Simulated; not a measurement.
# Re2, PBE: a self-consistent calculation at fixed positions

Program: an electronic-structure code (development build), plane waves with its own PAW datasets. The cell is a known structure type with other elements put in, at an estimated volume. It was generated, and needn't be a real material.

## Input

Lengths are in Å, energies in eV and positions fractional. Keys for the starting density, mixing and convergence are left out.

```yaml
crystal:
  lattice:
    - [1.389832, 2.407258, 0.0]
    - [-1.389832, 2.407258, 0.0]
    - [0.0, 0.0, 4.353774]
  atoms:
    - { symbol: Re, position: [0.33333, 0.33334, 0.25] }
    - { symbol: Re, position: [0.66666, 0.66667, 0.75] }
kpoints:
  mp_grid: { grid: [7, 7, 4], shift: [0.0, 0.0, 0.5] }
magnetization:
  spin_polarized: false
scf:
  occupations: { method: methfessel_paxton, width: 0.033 }
  lower_state_search: "off"
hamiltonian:
  pseudopotentials: { kind: paw }
  xc: pbe
basis:
  ecutwfc: 420
```

## Result

- Free energy: -21736.1331 eV per cell, -10868.0665 eV per atom (its zero depends on the PAW datasets)
- Energy extrapolated to zero smearing: -21736.1331 eV per cell
- Valence electrons: 30
- k-points at the start of the run: 16
- Spin: not polarised

Electrons near each atom are the smooth valence density's integral over a sphere (radii in Å: Re 1.40). The spheres may overlap, only waves up to 11 Å⁻¹ are summed, and the values aren't ionic charges.

| Atom | Electrons |
|---|---|
| Re 1 | 14.02 |
| Re 2 | 14.02 |

Long-wave Fourier components of the smooth valence density, as its integral over the cell times exp(-iG·r), in electrons:

| h k l | d, Å | Re | Im |
|---|---|---|---|
| 0 1 0 | 2.407 | -6.18 | 0.00 |
| 1 0 0 | 2.407 | -6.18 | 0.00 |
| 1 1 0 | 2.407 | -6.18 | 0.00 |
| 0 0 2 | 2.177 | -10.5 | 0.00 |
| 0 1 1 | 2.107 | -8.59 | 0.00 |
| 0 1 -1 | 2.107 | 8.59 | 0.00 |
| 1 0 1 | 2.107 | -8.59 | 0.00 |
| 1 0 -1 | 2.107 | 8.59 | 0.00 |
| 1 1 1 | 2.107 | 8.59 | 0.00 |
| 1 1 -1 | 2.107 | -8.59 | 0.00 |
| 0 1 2 | 1.615 | 2.79 | 0.00 |
| 0 1 -2 | 1.615 | 2.79 | 0.00 |
| 1 0 2 | 1.615 | 2.79 | 0.00 |
| 1 0 -2 | 1.615 | 2.79 | 0.00 |

This state isn't known to be the ground state.
